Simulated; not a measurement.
# CrCaO6, r2SCAN: a self-consistent calculation at fixed positions

Program: an electronic-structure code (development build), plane waves with its own PAW datasets. The cell is a known structure type with other elements put in, at an estimated volume. It was generated, and needn't be a real material.

## Input

Lengths are in Å, energies in eV and positions fractional. Keys for the starting density, mixing and convergence are left out.

```yaml
crystal:
  lattice:
    - [2.468975, 4.276389, 0.0]
    - [-2.468975, 4.276389, 0.0]
    - [0.0, -2.850926, 4.365746]
  atoms:
    - { symbol: Cr, position: [0.0, 0.0, 0.0] }
    - { symbol: Ca, position: [0.5, 0.5, 0.5] }
    - { symbol: O, position: [0.22, 0.63, 0.775] }
    - { symbol: O, position: [0.925, 0.22, 0.775] }
    - { symbol: O, position: [0.63, 0.925, 0.775] }
    - { symbol: O, position: [0.78, 0.37, 0.225] }
    - { symbol: O, position: [0.075, 0.78, 0.225] }
    - { symbol: O, position: [0.37, 0.075, 0.225] }
kpoints:
  mp_grid: { grid: [5, 5, 4], shift: [0.0, 0.0, 0.5] }
magnetization:
  spin_polarized: false
scf:
  occupations: { method: fermi_dirac, width: 0.0991 }
  lower_state_search: "off"
hamiltonian:
  pseudopotentials: { kind: paw }
  xc: r2scan
basis:
  ecutwfc: 500
```

## Result

- Free energy: -8605.5242 eV per cell, -1075.6905 eV per atom (its zero depends on the PAW datasets)
- Energy extrapolated to zero smearing: -8605.3297 eV per cell
- Valence electrons: 60
- k-points at the start of the run: 50
- Spin: not polarised

Electrons near each atom are the smooth valence density's integral over a sphere (radii in Å: Cr 1.40, Ca 1.40, O 0.95). The spheres may overlap, only waves up to 11 Å⁻¹ are summed, and the values aren't ionic charges.

| Atom | Electrons |
|---|---|
| Cr 1 | 16.71 |
| Ca 2 | 9.15 |
| O 3 | 5.54 |
| O 4 | 5.54 |
| O 5 | 5.54 |
| O 6 | 5.54 |
| O 7 | 5.54 |
| O 8 | 5.54 |

Long-wave Fourier components of the smooth valence density, as its integral over the cell times exp(-iG·r), in electrons:

| h k l | d, Å | Re | Im |
|---|---|---|---|
| 0 0 1 | 4.366 | 8.61 | 0.00 |
| 0 1 0 | 4.065 | 7.71 | 0.00 |
| 1 0 0 | 4.065 | 7.71 | 0.00 |
| 1 1 -1 | 4.065 | 7.71 | 0.00 |
| 0 1 -1 | 3.581 | 19.0 | 0.00 |
| 1 0 -1 | 3.581 | 19.0 | 0.00 |
| 1 1 0 | 3.581 | 19.0 | 0.00 |
| 0 1 1 | 2.600 | 12.2 | 0.00 |
| 1 0 1 | 2.600 | 12.2 | 0.00 |
| 1 1 -2 | 2.600 | 12.2 | 0.00 |
| 1 2 -1 | 2.469 | 2.10 | 0.00 |
| 1 -1 0 | 2.469 | 2.10 | 0.00 |
| 2 1 -1 | 2.469 | 2.10 | 0.00 |
| 0 1 -2 | 2.234 | 0.91 | 0.00 |

This state isn't known to be the ground state.
